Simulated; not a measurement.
# H8Y8C4, RPBE: a self-consistent calculation at fixed positions

Program: an electronic-structure code (development build), plane waves with its own PAW datasets. The cell is disordered. It was generated, and needn't be a real material.

## Input

Lengths are in Å, energies in eV and positions fractional. Keys for the starting density, mixing and convergence are left out.

```yaml
crystal:
  lattice:
    - [6.570752, 0.540027, -0.11515]
    - [-0.464419, 6.440584, -0.510521]
    - [-0.98967, -1.512896, 7.02397]
  atoms:
    - { symbol: H, position: [0.709757, 0.023395, 0.237124] }
    - { symbol: H, position: [0.154958, 0.219908, 0.88759] }
    - { symbol: H, position: [0.578522, 0.176028, 0.259973] }
    - { symbol: H, position: [0.545114, 0.445098, 0.85579] }
    - { symbol: H, position: [0.012911, 0.364468, 0.46937] }
    - { symbol: H, position: [0.835895, 0.191397, 0.266596] }
    - { symbol: H, position: [0.044246, 0.612785, 0.38405] }
    - { symbol: H, position: [0.375967, 0.533874, 0.992982] }
    - { symbol: "Y", position: [0.275997, 0.213528, 0.620108] }
    - { symbol: "Y", position: [0.182249, 0.791061, 0.147478] }
    - { symbol: "Y", position: [0.26007, 0.296442, 0.20518] }
    - { symbol: "Y", position: [0.88702, 0.787207, 0.659177] }
    - { symbol: "Y", position: [0.393532, 0.719778, 0.558689] }
    - { symbol: "Y", position: [0.605451, 0.078839, 0.944178] }
    - { symbol: "Y", position: [0.749017, 0.231502, 0.565379] }
    - { symbol: "Y", position: [0.663537, 0.576816, 0.217072] }
    - { symbol: C, position: [0.240013, 0.907453, 0.853717] }
    - { symbol: C, position: [0.742904, 0.562963, 0.844504] }
    - { symbol: C, position: [0.256647, 0.597352, 0.815845] }
    - { symbol: C, position: [0.956471, 0.453302, 0.037171] }
kpoints:
  mp_grid: { grid: [3, 3, 3], shift: [0.5, 0.0, 0.5] }
magnetization:
  spin_polarized: false
scf:
  occupations: { method: fermi_dirac }
  lower_state_search: "off"
hamiltonian:
  pseudopotentials: { kind: paw }
  xc: rpbe
total_charge: 2
basis:
  ecutwfc: 420
```

## Result

- Free energy: -31988.7332 eV per cell, -1599.4367 eV per atom (its zero depends on the PAW datasets)
- Energy extrapolated to zero smearing: -31988.5532 eV per cell
- Valence electrons: 110
- k-points at the start of the run: 14
- Spin: not polarised

Electrons near each atom are the smooth valence density's integral over a sphere (radii in Å: H 0.66, Y 1.40, C 1.06). The spheres may overlap, only waves up to 11 Å⁻¹ are summed, and the values aren't ionic charges.

| Atom | Electrons |
|---|---|
| H 1 | 0.60 |
| H 2 | 0.58 |
| H 3 | 0.65 |
| H 4 | 0.59 |
| H 5 | 0.61 |
| H 6 | 0.57 |
| H 7 | 0.61 |
| H 8 | 0.63 |
| Y 9 | 8.91 |
| Y 10 | 8.88 |
| Y 11 | 8.92 |
| Y 12 | 8.88 |
| Y 13 | 8.97 |
| Y 14 | 8.88 |
| Y 15 | 8.87 |
| Y 16 | 8.86 |
| C 17 | 3.47 |
| C 18 | 3.36 |
| C 19 | 3.43 |
| C 20 | 3.30 |

Long-wave Fourier components of the smooth valence density, as its integral over the cell times exp(-iG·r), in electrons:

| h k l | d, Å | Re | Im |
|---|---|---|---|
| 0 0 1 | 6.870 | -0.41 | 5.21 |
| 1 0 0 | 6.494 | -6.86 | -5.66 |
| 0 1 0 | 6.225 | -4.82 | 1.28 |
| 0 1 -1 | 5.417 | 2.02 | -6.95 |
| 1 0 -1 | 5.190 | 3.32 | -2.26 |
| 1 -1 0 | 4.580 | -3.66 | -6.56 |
| 1 1 0 | 4.413 | 0.57 | 2.27 |
| 1 1 -1 | 4.391 | 1.03 | 3.84 |
| 1 0 1 | 4.357 | -3.47 | -1.52 |
| 0 1 1 | 4.086 | -2.78 | 10.0 |
| 1 -1 1 | 3.961 | -6.32 | -8.84 |
| 1 -1 -1 | 3.676 | -5.54 | -2.88 |
| 0 1 -2 | 3.435 | 4.74 | -6.38 |
| 0 0 2 | 3.435 | -3.16 | -19.2 |

This state isn't known to be the ground state.
